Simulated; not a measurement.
# Sr2Sb4Li4, r2SCAN: a self-consistent calculation at fixed positions

Program: an electronic-structure code (development build), plane waves with its own PAW datasets. The cell is a crystal's, with a point defect. It was generated, and needn't be a real material.

## Input

Lengths are in Å, energies in eV and positions fractional. Keys for the starting density, mixing and convergence are left out.

```yaml
crystal:
  lattice:
    - [0.00695, 4.911378, 0.005039]
    - [-0.049393, 0.007744, 7.466084]
    - [8.027092, 2.463096, -3.782682]
  atoms:
    - { symbol: Sr, position: [0.51193, 0.989966, 0.997927] }
    - { symbol: Sb, position: [0.004672, 0.318002, 0.01243] }
    - { symbol: Sb, position: [0.005742, 0.69897, 0.007708] }
    - { symbol: Sb, position: [0.293434, 0.203413, 0.419001] }
    - { symbol: Sb, position: [0.706289, 0.772359, 0.568565] }
    - { symbol: Sr, position: [0.620899, 0.377611, 0.746535] }
    - { symbol: Li, position: [0.80532, 0.376874, 0.36945] }
    - { symbol: Li, position: [0.132551, 0.008316, 0.648192] }
    - { symbol: Li, position: [0.790056, 0.012583, 0.371184] }
    - { symbol: Li, position: [0.185094, 0.624183, 0.636527] }
kpoints:
  mp_grid: { grid: [4, 3, 3], shift: [0.0, 0.0, 0.0] }
magnetization:
  spin_polarized: false
scf:
  occupations: { method: fermi_dirac }
  lower_state_search: "off"
hamiltonian:
  pseudopotentials: { kind: paw }
  xc: r2scan
basis:
  ecutwfc: 500
```

## Result

- Free energy: -33934.3547 eV per cell, -3393.4355 eV per atom (its zero depends on the PAW datasets)
- Energy extrapolated to zero smearing: -33934.2588 eV per cell
- Valence electrons: 92
- k-points at the start of the run: 19
- Spin: not polarised

Electrons near each atom are the smooth valence density's integral over a sphere (radii in Å: Sr 1.40, Sb 1.40, Li 1.40). The spheres may overlap, only waves up to 11 Å⁻¹ are summed, and the values aren't ionic charges.

| Atom | Electrons |
|---|---|
| Sr 1 | 8.01 |
| Sb 2 | 13.09 |
| Sb 3 | 13.12 |
| Sb 4 | 13.18 |
| Sb 5 | 13.12 |
| Sr 6 | 7.98 |
| Li 7 | 2.63 |
| Li 8 | 2.57 |
| Li 9 | 2.62 |
| Li 10 | 2.62 |

Long-wave Fourier components of the smooth valence density, as its integral over the cell times exp(-iG·r), in electrons:

| h k l | d, Å | Re | Im |
|---|---|---|---|
| 0 0 1 | 7.998 | 4.18 | 6.27 |
| 0 1 -1 | 6.799 | 1.81 | 6.62 |
| 0 1 0 | 6.731 | -0.28 | -4.46 |
| 1 0 1 | 4.699 | 11.1 | -6.62 |
| 1 0 0 | 4.691 | 9.10 | 4.87 |
| 0 1 -2 | 4.366 | -15.1 | 3.80 |
| 0 1 1 | 4.312 | -15.0 | -4.26 |
| 1 1 0 | 4.107 | -26.4 | -0.46 |
| 1 -1 1 | 4.099 | -27.1 | 2.75 |
| 0 0 2 | 3.999 | 33.2 | -1.69 |
| 0 2 -1 | 3.733 | 10.9 | 3.54 |
| 1 -1 2 | 3.662 | 3.82 | 6.18 |
| 1 1 -1 | 3.661 | 2.86 | -5.40 |
| 1 1 1 | 3.646 | 2.93 | 8.98 |

This state isn't known to be the ground state.
